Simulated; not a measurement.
# TeCu2ZnO12, a composed functional: a self-consistent calculation at fixed positions

Program: an electronic-structure code (development build), plane waves with its own PAW datasets. The cell is a known structure type with other elements put in, at an estimated volume. It was generated, and needn't be a real material.

## Input

Lengths are in Å, energies in eV and positions fractional. Keys for the starting density, mixing and convergence are left out.

```yaml
crystal:
  lattice:
    - [2.668148, 4.621366, 0.0]
    - [-2.668148, 4.621366, 0.0]
    - [0.0, 0.0, 9.756104]
  atoms:
    - { symbol: Te, position: [0.0, 0.0, 0.0] }
    - { symbol: Cu, position: [0.33333, 0.33334, 0.0] }
    - { symbol: Cu, position: [0.66667, 0.66666, 0.0] }
    - { symbol: Zn, position: [0.0, 0.0, 0.5] }
    - { symbol: O, position: [0.307, 0.693, 0.1045] }
    - { symbol: O, position: [0.0, 0.307, 0.1045] }
    - { symbol: O, position: [0.693, 0.0, 0.1045] }
    - { symbol: O, position: [0.0, 0.693, 0.8955] }
    - { symbol: O, position: [0.693, 0.307, 0.8955] }
    - { symbol: O, position: [0.307, 0.0, 0.8955] }
    - { symbol: O, position: [0.307, 0.693, 0.3769] }
    - { symbol: O, position: [0.0, 0.307, 0.3769] }
    - { symbol: O, position: [0.693, 0.0, 0.3769] }
    - { symbol: O, position: [0.0, 0.693, 0.6231] }
    - { symbol: O, position: [0.693, 0.307, 0.6231] }
    - { symbol: O, position: [0.307, 0.0, 0.6231] }
kpoints:
  mp_grid: { grid: [4, 4, 2], shift: [0.0, 0.0, 0.5] }
magnetization:
  spin_polarized: false
scf:
  occupations: { method: gaussian, width: 0.2688 }
  lower_state_search: "off"
hamiltonian:
  pseudopotentials: { kind: paw }
  xc: { exchange: r2scan, correlation: pbe }
basis:
  ecutwfc: 500
```

## Result

- Free energy: -30359.5494 eV per cell, -1897.4718 eV per atom (its zero depends on the PAW datasets)
- Energy extrapolated to zero smearing: -30358.9901 eV per cell
- Valence electrons: 138
- k-points at the start of the run: 5
- Spin: not polarised

Electrons near each atom are the smooth valence density's integral over a sphere (radii in Å: Te 1.40, Cu 1.40, Zn 1.40, O 0.95). The spheres may overlap, only waves up to 11 Å⁻¹ are summed, and the values aren't ionic charges.

| Atom | Electrons |
|---|---|
| Te 1 | 15.37 |
| Cu 2 | 18.52 |
| Cu 3 | 18.52 |
| Zn 4 | 11.67 |
| O 5 | 5.65 |
| O 6 | 5.65 |
| O 7 | 5.65 |
| O 8 | 5.65 |
| O 9 | 5.65 |
| O 10 | 5.65 |
| O 11 | 5.17 |
| O 12 | 5.17 |
| O 13 | 5.17 |
| O 14 | 5.17 |
| O 15 | 5.17 |
| O 16 | 5.17 |

Long-wave Fourier components of the smooth valence density, as its integral over the cell times exp(-iG·r), in electrons:

| h k l | d, Å | Re | Im |
|---|---|---|---|
| 0 0 1 | 9.756 | 42.7 | 0.00 |
| 0 0 2 | 4.878 | 64.5 | 0.00 |
| 0 1 0 | 4.621 | 11.5 | 0.00 |
| 1 0 0 | 4.621 | 11.5 | 0.00 |
| 1 1 0 | 4.621 | 11.5 | 0.00 |
| 0 1 1 | 4.176 | -13.9 | 0.00 |
| 0 1 -1 | 4.176 | -13.9 | 0.00 |
| 1 0 1 | 4.176 | -13.9 | 0.00 |
| 1 0 -1 | 4.176 | -13.9 | 0.00 |
| 1 1 1 | 4.176 | -13.9 | 0.00 |
| 1 1 -1 | 4.176 | -13.9 | 0.00 |
| 0 1 2 | 3.355 | 4.37 | 0.00 |
| 0 1 -2 | 3.355 | 4.37 | 0.00 |
| 1 0 2 | 3.355 | 4.37 | 0.00 |

This state isn't known to be the ground state.
